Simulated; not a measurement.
# Se4In2Mn, PBEsol +U with spin-orbit coupling: a self-consistent calculation at fixed positions

Program: an electronic-structure code (development build), plane waves with its own PAW datasets. The cell is a known structure type with other elements put in, at an estimated volume. It was generated, and needn't be a real material.

## Input

Lengths are in Å, energies in eV and positions fractional. Keys for the starting density, mixing and convergence are left out.

```yaml
crystal:
  lattice:
    - [0.0, 5.691875, 0.0]
    - [5.691875, 0.0, 0.0]
    - [2.845937, 2.845937, -5.690878]
  atoms:
    - { symbol: Se, position: [0.35, 0.39, 0.74] }
    - { symbol: Se, position: [0.61, 0.09, 0.26] }
    - { symbol: Se, position: [0.91, 0.87, 0.74] }
    - { symbol: Se, position: [0.13, 0.65, 0.26] }
    - { symbol: In, position: [0.75, 0.25, 0.5] }
    - { symbol: Mn, position: [0.0, 0.0, 0.0], spin: 4.5, spin_axis: [0.4083, 0.4083, -0.81645] }
    - { symbol: In, position: [0.5, 0.5, 0.0] }
kpoints:
  mp_grid: { grid: [4, 4, 3], shift: [0.5, 0.5, 0.5] }
magnetization:
  noncollinear: true
  spin_orbit: true
scf:
  occupations: { method: fermi_dirac }
hamiltonian:
  pseudopotentials: { kind: paw_fr }
  xc: pbesol
  hubbard:
    projectors: all-electron-ortho-atomic
    sites: [{ species: Mn, l: d, u: 2.58, j: 0.96 }]
basis:
  ecutwfc: 420
```

## Result

- Free energy: -36623.4753 eV per cell, -5231.9250 eV per atom (its zero depends on the PAW datasets)
- Energy extrapolated to zero smearing: -36623.4750 eV per cell
- Valence electrons: 105
- k-points at the start of the run: 48
- Spin: spinor wavefunctions
- Total spin moment of the cell: about (0.1, 0.1, -5.0) μB

Electrons near each atom are the smooth valence density's integral over a sphere (radii in Å: Se 1.40, In 1.40, Mn 1.40). The spheres may overlap, only waves up to 11 Å⁻¹ are summed, and the values aren't ionic charges. The spin moments are the program's own, under a smooth weight round each atom that overlaps its neighbours', so an atom can show some of a neighbour's spin and they needn't add up to the total.

| Atom | Electrons | Spin moment (x, y, z), μB |
|---|---|---|
| Se 1 | 15.11 | 0.00, 0.00, -0.06 |
| Se 2 | 15.11 | 0.00, 0.00, -0.06 |
| Se 3 | 15.11 | 0.00, 0.00, -0.06 |
| Se 4 | 15.11 | 0.00, 0.00, -0.06 |
| In 5 | 11.57 | 0.00, 0.00, -0.03 |
| Mn 6 | 14.26 | 0.04, 0.06, -3.96 |
| In 7 | 11.56 | 0.00, 0.00, -0.03 |

Eigenvalues of the Hubbard occupation matrices (spin and orbital together):

- Mn 6 3d: 0.04 0.05 0.13 0.13 0.14 0.98 0.98 0.98 0.99 0.99

Long-wave Fourier components of the smooth valence density, as the integral over the cell of the density times exp(-iG·r), in electrons:

| h k l | d, Å | Re | Im |
|---|---|---|---|
| 0 0 1 | 5.691 | 9.64 | 0.00 |
| 0 1 0 | 5.091 | 4.86 | -5.28 |
| 1 0 0 | 5.091 | 4.86 | 5.28 |
| 0 1 1 | 5.091 | 4.86 | 5.28 |
| 1 0 1 | 5.091 | 4.86 | -5.28 |
| 1 -1 0 | 4.025 | 11.2 | 0.00 |
| 1 1 1 | 4.025 | 11.2 | 0.00 |
| 1 1 0 | 3.286 | 27.1 | 45.2 |
| 1 -1 1 | 3.286 | 27.1 | 45.2 |
| 1 -1 -1 | 3.286 | 27.1 | -45.2 |
| 1 1 2 | 3.286 | 27.1 | -45.2 |
| 0 1 -1 | 3.157 | 0.66 | 11.3 |
| 1 0 -1 | 3.157 | 0.66 | -11.3 |
| 0 1 2 | 3.157 | 0.66 | -11.3 |

This state isn't known to be the ground state.
